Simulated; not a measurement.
# BaMg2Li2Au2, PBE: a self-consistent calculation at fixed positions

Program: an electronic-structure code (development build), plane waves with its own PAW datasets. The cell is a known structure type with other elements put in, at an estimated volume. It was generated, and needn't be a real material.

## Input

Lengths are in Å, energies in eV and positions fractional. Keys for the starting density, mixing and convergence are left out.

```yaml
crystal:
  lattice:
    - [2.338006, 4.04954, 0.0]
    - [-2.338006, 4.04954, 0.0]
    - [-2.338006, 1.349843, 8.869917]
  atoms:
    - { symbol: Ba, position: [0.0, 0.0, 0.0] }
    - { symbol: Mg, position: [0.86439, 0.27122, 0.59317] }
    - { symbol: Mg, position: [0.13561, 0.72878, 0.40683] }
    - { symbol: Li, position: [0.42941, 0.14118, 0.28823] }
    - { symbol: Li, position: [0.57059, 0.85882, 0.71177] }
    - { symbol: Au, position: [0.7579, 0.4842, 0.2737] }
    - { symbol: Au, position: [0.2421, 0.5158, 0.7263] }
kpoints:
  mp_grid: { grid: [5, 5, 2], shift: [0.0, 0.0, 0.5] }
magnetization:
  spin_polarized: false
scf:
  occupations: { method: fermi_dirac }
  lower_state_search: "off"
hamiltonian:
  pseudopotentials: { kind: paw }
  xc: pbe
basis:
  ecutwfc: 420
```

## Result

- Free energy: -36508.5350 eV per cell, -5215.5050 eV per atom (its zero depends on the PAW datasets)
- Energy extrapolated to zero smearing: -36508.4646 eV per cell
- Valence electrons: 74
- k-points at the start of the run: 15
- Spin: not polarised

Electrons near each atom are the smooth valence density's integral over a sphere (radii in Å: Ba 1.40, Mg 1.40, Li 1.40, Au 1.40). The spheres may overlap, only waves up to 11 Å⁻¹ are summed, and the values aren't ionic charges.

| Atom | Electrons |
|---|---|
| Ba 1 | 7.35 |
| Mg 2 | 8.92 |
| Mg 3 | 8.92 |
| Li 4 | 2.76 |
| Li 5 | 2.76 |
| Au 6 | 17.83 |
| Au 7 | 17.83 |

Long-wave Fourier components of the smooth valence density, as its integral over the cell times exp(-iG·r), in electrons:

| h k l | d, Å | Re | Im |
|---|---|---|---|
| 0 0 1 | 8.870 | -13.8 | 0.00 |
| 0 0 2 | 4.435 | -20.9 | 0.00 |
| 0 1 1 | 4.003 | 13.2 | 0.00 |
| 1 1 0 | 4.003 | 13.2 | 0.00 |
| 1 0 0 | 4.003 | 13.2 | 0.00 |
| 0 1 0 | 3.874 | -22.5 | 0.00 |
| 1 1 1 | 3.874 | -22.5 | 0.00 |
| 1 0 -1 | 3.874 | -22.5 | 0.00 |
| 0 1 2 | 3.459 | 14.7 | 0.00 |
| 1 1 -1 | 3.459 | 14.7 | 0.00 |
| 1 0 1 | 3.459 | 14.7 | 0.00 |
| 0 1 -1 | 3.223 | 5.87 | 0.00 |
| 1 0 -2 | 3.223 | 5.87 | 0.00 |
| 1 1 2 | 3.223 | 5.87 | 0.00 |

This state isn't known to be the ground state.
